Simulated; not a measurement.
# S2TlNi2, a composed functional: a self-consistent calculation at fixed positions

Program: an electronic-structure code (development build), plane waves with its own PAW datasets. The cell is a known structure type with other elements put in, at an estimated volume. It was generated, and needn't be a real material.

## Input

Lengths are in Å, energies in eV and positions fractional. Keys for the starting density, mixing and convergence are left out.

```yaml
crystal:
  lattice:
    - [0.0, 3.726346, 0.0]
    - [3.726346, 0.0, 0.0]
    - [1.863173, 1.863173, -6.452625]
  atoms:
    - { symbol: S, position: [0.3474, 0.3474, 0.3052] }
    - { symbol: S, position: [0.6526, 0.6526, 0.6948] }
    - { symbol: Tl, position: [0.0, 0.0, 0.0] }
    - { symbol: Ni, position: [0.75, 0.25, 0.5] }
    - { symbol: Ni, position: [0.25, 0.75, 0.5] }
kpoints:
  mp_grid: { grid: [3, 3, 2], shift: [0, 0, 0] }
magnetization:
  spin_polarized: false
scf:
  occupations: { method: cold, width: 0.084 }
hamiltonian:
  pseudopotentials: { kind: paw }
  xc: { exchange: pbe, correlation: pbe, exx: { coeff: 0.44 } }
basis:
  ecutwfc: 420
```

## Result

The hybrid ran on the mesh above. Its free energy and density were then corrected to a 5×5×3 mesh, by adding the change that a PBE run showed between the two meshes.

- Free energy: -24925.6033 eV per cell, -4985.1207 eV per atom (its zero depends on the PAW datasets)
- Valence electrons: 61
- k-points at the start of the run: 8
- Spin: not polarised

Electrons near each atom are the smooth valence density's integral over a sphere (radii in Å: S 1.32, Tl 1.40, Ni 1.38). The spheres may overlap, only waves up to 11 Å⁻¹ are summed, and the values aren't ionic charges.

| Atom | Electrons |
|---|---|
| S 1 | 5.48 |
| S 2 | 5.48 |
| Tl 3 | 11.20 |
| Ni 4 | 18.15 |
| Ni 5 | 18.15 |

Long-wave Fourier components of the smooth valence density, as its integral over the cell times exp(-iG·r), in electrons:

| h k l | d, Å | Re | Im |
|---|---|---|---|
| 0 0 1 | 6.453 | -26.0 | 0.00 |
| 0 1 0 | 3.580 | 4.28 | 0.00 |
| 0 1 1 | 3.580 | 4.28 | 0.00 |
| 1 0 0 | 3.580 | 4.28 | 0.00 |
| 1 0 1 | 3.580 | 4.28 | 0.00 |
| 0 0 2 | 3.226 | 31.2 | 0.00 |
| 0 1 2 | 2.817 | 10.8 | 0.00 |
| 0 1 -1 | 2.817 | 10.8 | 0.00 |
| 1 0 2 | 2.817 | 10.8 | 0.00 |
| 1 0 -1 | 2.817 | 10.8 | 0.00 |
| 1 1 1 | 2.635 | -15.6 | 0.00 |
| 1 -1 0 | 2.635 | -15.6 | 0.00 |
| 1 1 0 | 2.439 | 28.8 | 0.00 |
| 1 1 2 | 2.439 | 28.7 | 0.00 |

This state isn't known to be the ground state.
